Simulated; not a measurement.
# CsCl5, LDA: a self-consistent calculation at fixed positions

Program: an electronic-structure code (development build), plane waves with its own PAW datasets. The system is an isolated atom, molecule or cluster in a periodic box.

## Input

Lengths are in Å, energies in eV and positions fractional. Keys for the starting density, mixing and convergence are left out.

```yaml
crystal:
  lattice:
    - [13.43001, 0.0, 0.0]
    - [0.0, 12.335634, 0.0]
    - [0.0, 0.0, 13.236752]
  atoms:
    - { symbol: Cs, position: [0.532941252, 0.520351456, 0.499037422] }
    - { symbol: Cl, position: [0.717605373, 0.690724077, 0.389846239] }
    - { symbol: Cl, position: [0.606298757, 0.307447739, 0.652084421] }
    - { symbol: Cl, position: [0.282394627, 0.572194891, 0.453544064] }
    - { symbol: Cl, position: [0.544408019, 0.351254945, 0.286517607] }
    - { symbol: Cl, position: [0.525888882, 0.692552261, 0.713482393] }
kpoints:
  mp_grid: { grid: [1, 1, 1], shift: [0.0, 0.0, 0.0] }
magnetization:
  spin_polarized: false
scf:
  occupations: { method: fermi_dirac }
  lower_state_search: "off"
hamiltonian:
  pseudopotentials: { kind: paw }
  xc: lda
basis:
  ecutwfc: 420
```

## Result

- Free energy: -10721.3701 eV per cell, -1786.8950 eV per atom (its zero depends on the PAW datasets)
- Energy extrapolated to zero smearing: -10720.8041 eV per cell
- Valence electrons: 44
- k-points at the start of the run: 1
- Spin: not polarised

Electrons near each atom are the smooth valence density's integral over a sphere (radii in Å: Cs 1.40, Cl 1.28). The spheres may overlap, only waves up to 11 Å⁻¹ are summed, and the values aren't ionic charges.

| Atom | Electrons |
|---|---|
| Cs 1 | 6.66 |
| Cl 2 | 5.88 |
| Cl 3 | 5.89 |
| Cl 4 | 5.89 |
| Cl 5 | 5.88 |
| Cl 6 | 5.88 |

Long-wave Fourier components of the smooth valence density, as its integral over the cell times exp(-iG·r), in electrons:

| h k l | d, Å | Re | Im |
|---|---|---|---|
| 1 0 0 | 13.430 | -29.3 | 8.87 |
| 0 0 1 | 13.237 | -26.9 | -0.79 |
| 0 1 0 | 12.336 | -25.3 | 4.85 |
| 1 0 1 | 9.427 | 15.3 | -6.46 |
| 1 0 -1 | 9.427 | 16.0 | -0.25 |
| 1 1 0 | 9.085 | 17.7 | 0.10 |
| 1 -1 0 | 9.085 | 15.9 | -2.06 |
| 0 1 1 | 9.024 | 16.3 | -2.15 |
| 0 1 -1 | 9.024 | 19.0 | -7.95 |
| 1 1 1 | 7.490 | -4.55 | 1.83 |
| 1 1 -1 | 7.490 | -17.2 | -4.13 |
| 1 -1 1 | 7.490 | -15.6 | -5.09 |
| 1 -1 -1 | 7.490 | -5.42 | 3.28 |
| 2 0 0 | 6.715 | 7.41 | -13.9 |

This state isn't known to be the ground state.
